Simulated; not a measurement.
# IrHo2S8, r2SCAN: a self-consistent calculation at fixed positions

Program: an electronic-structure code (development build), plane waves with its own PAW datasets. The cell is a known structure type with other elements put in, at an estimated volume. It was generated, and needn't be a real material.

## Input

Lengths are in Å, energies in eV and positions fractional. Keys for the starting density, mixing and convergence are left out.

```yaml
crystal:
  lattice:
    - [4.36194, 0.0, 0.0]
    - [0.0, 4.36194, 0.0]
    - [0.0, 0.0, 11.411858]
  atoms:
    - { symbol: Ir, position: [0.0, 0.0, 0.5] }
    - { symbol: Ho, position: [0.0, 0.0, 0.80526] }
    - { symbol: Ho, position: [0.0, 0.0, 0.19474] }
    - { symbol: S, position: [0.5, 0.0, 0.0] }
    - { symbol: S, position: [0.0, 0.5, 0.0] }
    - { symbol: S, position: [0.0, 0.5, 0.61836] }
    - { symbol: S, position: [0.5, 0.0, 0.61836] }
    - { symbol: S, position: [0.0, 0.5, 0.38164] }
    - { symbol: S, position: [0.5, 0.0, 0.38164] }
    - { symbol: S, position: [0.5, 0.5, 0.80366] }
    - { symbol: S, position: [0.5, 0.5, 0.19634] }
kpoints:
  mp_grid: { grid: [4, 4, 2], shift: [0.5, 0.5, 0.5] }
magnetization:
  spin_polarized: false
scf:
  occupations: { method: fermi_dirac }
  lower_state_search: standard
hamiltonian:
  pseudopotentials: { kind: paw }
  xc: r2scan
basis:
  ecutwfc: 500
```

## Result

- Free energy: -41854.0288 eV per cell, -3804.9117 eV per atom (its zero depends on the PAW datasets)
- Energy extrapolated to zero smearing: -41853.5606 eV per cell
- Valence electrons: 107
- k-points at the start of the run: 16 (the crystal's symmetry wasn't imposed)
- Spin: not polarised

Electrons near each atom are the smooth valence density's integral over a sphere (radii in Å: Ir 1.40, Ho 1.40, S 1.32). The spheres may overlap, only waves up to 11 Å⁻¹ are summed, and the values aren't ionic charges.

| Atom | Electrons |
|---|---|
| Ir 1 | 15.81 |
| Ho 2 | 18.74 |
| Ho 3 | 18.74 |
| S 4 | 5.05 |
| S 5 | 5.05 |
| S 6 | 5.21 |
| S 7 | 5.21 |
| S 8 | 5.21 |
| S 9 | 5.21 |
| S 10 | 5.08 |
| S 11 | 5.08 |

Long-wave Fourier components of the smooth valence density, as its integral over the cell times exp(-iG·r), in electrons:

| h k l | d, Å | Re | Im |
|---|---|---|---|
| 0 0 1 | 11.412 | -4.15 | 0.00 |
| 0 0 2 | 5.706 | -9.54 | 0.00 |
| 0 1 0 | 4.362 | 37.5 | 0.00 |
| 1 0 0 | 4.362 | 37.5 | 0.00 |
| 0 1 1 | 4.074 | -3.98 | 0.00 |
| 0 1 -1 | 4.074 | -3.98 | 0.00 |
| 1 0 1 | 4.074 | -3.98 | 0.00 |
| 1 0 -1 | 4.074 | -3.98 | 0.00 |
| 0 0 3 | 3.804 | -28.8 | 0.00 |
| 0 1 2 | 3.465 | -6.43 | 0.00 |
| 0 1 -2 | 3.465 | -6.43 | 0.00 |
| 1 0 2 | 3.465 | -6.44 | 0.00 |
| 1 0 -2 | 3.465 | -6.44 | 0.00 |
| 1 1 0 | 3.084 | 26.9 | 0.00 |

This state isn't known to be the ground state.
